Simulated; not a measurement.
# Cr6Ir2, PBEsol: a self-consistent calculation at fixed positions

Program: an electronic-structure code (development build), plane waves with its own PAW datasets. The cell is strained, with displaced atoms. It was generated, and needn't be a real material.

## Input

Lengths are in Å, energies in eV and positions fractional. Keys for the starting density, mixing and convergence are left out.

```yaml
crystal:
  lattice:
    - [4.743047, 0.049001, -0.051448]
    - [0.049001, 4.58821, 0.084283]
    - [-0.051448, 0.084283, 4.808484]
  atoms:
    - { symbol: Cr, position: [0.274352, 0.098717, 0.522313] }
    - { symbol: Cr, position: [0.566471, 0.782188, 0.016445] }
    - { symbol: Cr, position: [0.777265, 0.031006, 0.446604] }
    - { symbol: Cr, position: [0.45327, 0.228695, 0.992178] }
    - { symbol: Cr, position: [0.016661, 0.494281, 0.788073] }
    - { symbol: Cr, position: [0.957663, 0.518964, 0.25032] }
    - { symbol: Ir, position: [0.006263, 0.060411, 0.012471] }
    - { symbol: Ir, position: [0.505023, 0.493888, 0.495375] }
kpoints:
  mp_grid: { grid: [4, 4, 4], shift: [0.5, 0.5, 0.5] }
magnetization:
  spin_polarized: false
scf:
  occupations: { method: fermi_dirac }
  lower_state_search: "off"
hamiltonian:
  pseudopotentials: { kind: paw }
  xc: pbesol
basis:
  ecutwfc: 420
```

## Result

- Free energy: -43690.3129 eV per cell, -5461.2891 eV per atom (its zero depends on the PAW datasets)
- Energy extrapolated to zero smearing: -43690.1405 eV per cell
- Valence electrons: 118
- k-points at the start of the run: 32
- Spin: not polarised

Electrons near each atom are the smooth valence density's integral over a sphere (radii in Å: Cr 1.40, Ir 1.40). The spheres may overlap, only waves up to 11 Å⁻¹ are summed, and the values aren't ionic charges.

| Atom | Electrons |
|---|---|
| Cr 1 | 14.19 |
| Cr 2 | 13.94 |
| Cr 3 | 13.92 |
| Cr 4 | 14.23 |
| Cr 5 | 14.00 |
| Cr 6 | 14.02 |
| Ir 7 | 16.56 |
| Ir 8 | 16.36 |

Long-wave Fourier components of the smooth valence density, as its integral over the cell times exp(-iG·r), in electrons:

| h k l | d, Å | Re | Im |
|---|---|---|---|
| 0 0 1 | 4.805 | 3.44 | -4.69 |
| 1 0 0 | 4.741 | 1.24 | 3.10 |
| 0 1 0 | 4.585 | 0.65 | -13.6 |
| 1 0 -1 | 3.413 | -3.51 | 1.47 |
| 0 1 1 | 3.379 | 7.68 | 1.28 |
| 1 0 1 | 3.338 | 14.2 | -0.24 |
| 1 1 0 | 3.332 | -12.6 | -2.01 |
| 1 -1 0 | 3.261 | 9.70 | 1.45 |
| 0 1 -1 | 3.259 | 1.55 | 6.25 |
| 1 1 1 | 2.752 | -8.36 | -6.59 |
| 1 -1 -1 | 2.751 | -4.14 | 4.05 |
| 1 1 -1 | 2.724 | -8.84 | -1.93 |
| 1 -1 1 | 2.648 | -1.99 | 2.45 |
| 0 0 2 | 2.403 | 29.6 | 4.82 |

This state isn't known to be the ground state.
